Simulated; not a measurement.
# TlRb2F6Bi, a composed functional: a self-consistent calculation at fixed positions

Program: an electronic-structure code (development build), plane waves with its own PAW datasets. The cell is a known structure type with other elements put in, at an estimated volume. It was generated, and needn't be a real material.

## Input

Lengths are in Å, energies in eV and positions fractional. Keys for the starting density, mixing and convergence are left out.

```yaml
crystal:
  lattice:
    - [0.0, 4.812168, 4.812168]
    - [4.812168, 0.0, 4.812168]
    - [4.812168, 4.812168, 0.0]
  atoms:
    - { symbol: Tl, position: [0.5, 0.5, 0.5] }
    - { symbol: Rb, position: [0.25, 0.25, 0.25] }
    - { symbol: Rb, position: [0.75, 0.75, 0.75] }
    - { symbol: F, position: [0.77, 0.23, 0.23] }
    - { symbol: F, position: [0.23, 0.77, 0.23] }
    - { symbol: F, position: [0.23, 0.77, 0.77] }
    - { symbol: F, position: [0.77, 0.23, 0.77] }
    - { symbol: F, position: [0.23, 0.23, 0.77] }
    - { symbol: F, position: [0.77, 0.77, 0.23] }
    - { symbol: Bi, position: [0.0, 0.0, 0.0] }
kpoints:
  mp_grid: { grid: [3, 3, 3], shift: [0.0, 0.0, 0.0] }
magnetization:
  spin_polarized: false
scf:
  occupations: { method: fermi_dirac, width: 0.1129 }
  lower_state_search: "off"
hamiltonian:
  pseudopotentials: { kind: paw }
  xc: { exchange: { b88: 0.33, rpbe: 0.67 }, correlation: lyp }
basis:
  ecutwfc: 420
```

## Result

- Free energy: -35285.8378 eV per cell, -3528.5838 eV per atom (its zero depends on the PAW datasets)
- Energy extrapolated to zero smearing: -35285.8378 eV per cell
- Valence electrons: 88
- k-points at the start of the run: 4
- Spin: not polarised

Electrons near each atom are the smooth valence density's integral over a sphere (radii in Å: Tl 1.40, Rb 1.40, F 0.96, Bi 1.40). The spheres may overlap, only waves up to 11 Å⁻¹ are summed, and the values aren't ionic charges.

| Atom | Electrons |
|---|---|
| Tl 1 | 11.19 |
| Rb 2 | 7.41 |
| Rb 3 | 7.41 |
| F 4 | 6.69 |
| F 5 | 6.69 |
| F 6 | 6.69 |
| F 7 | 6.69 |
| F 8 | 6.69 |
| F 9 | 6.69 |
| Bi 10 | 12.75 |

Long-wave Fourier components of the smooth valence density, as its integral over the cell times exp(-iG·r), in electrons:

| h k l | d, Å | Re | Im |
|---|---|---|---|
| 0 0 1 | 5.557 | 6.31 | 0.00 |
| 0 1 0 | 5.557 | 6.31 | 0.00 |
| 1 0 0 | 5.557 | 6.31 | 0.00 |
| 1 1 1 | 5.557 | 6.31 | 0.00 |
| 0 1 1 | 4.812 | 21.8 | 0.00 |
| 1 0 1 | 4.812 | 21.8 | 0.00 |
| 1 1 0 | 4.812 | 21.8 | 0.00 |
| 0 1 -1 | 3.403 | 15.2 | 0.00 |
| 1 0 -1 | 3.403 | 15.2 | 0.00 |
| 1 1 2 | 3.403 | 15.2 | 0.00 |
| 1 2 1 | 3.403 | 15.2 | 0.00 |
| 1 -1 0 | 3.403 | 15.2 | 0.00 |
| 2 1 1 | 3.403 | 15.2 | 0.00 |
| 0 1 2 | 2.902 | -0.40 | 0.00 |

This state isn't known to be the ground state.
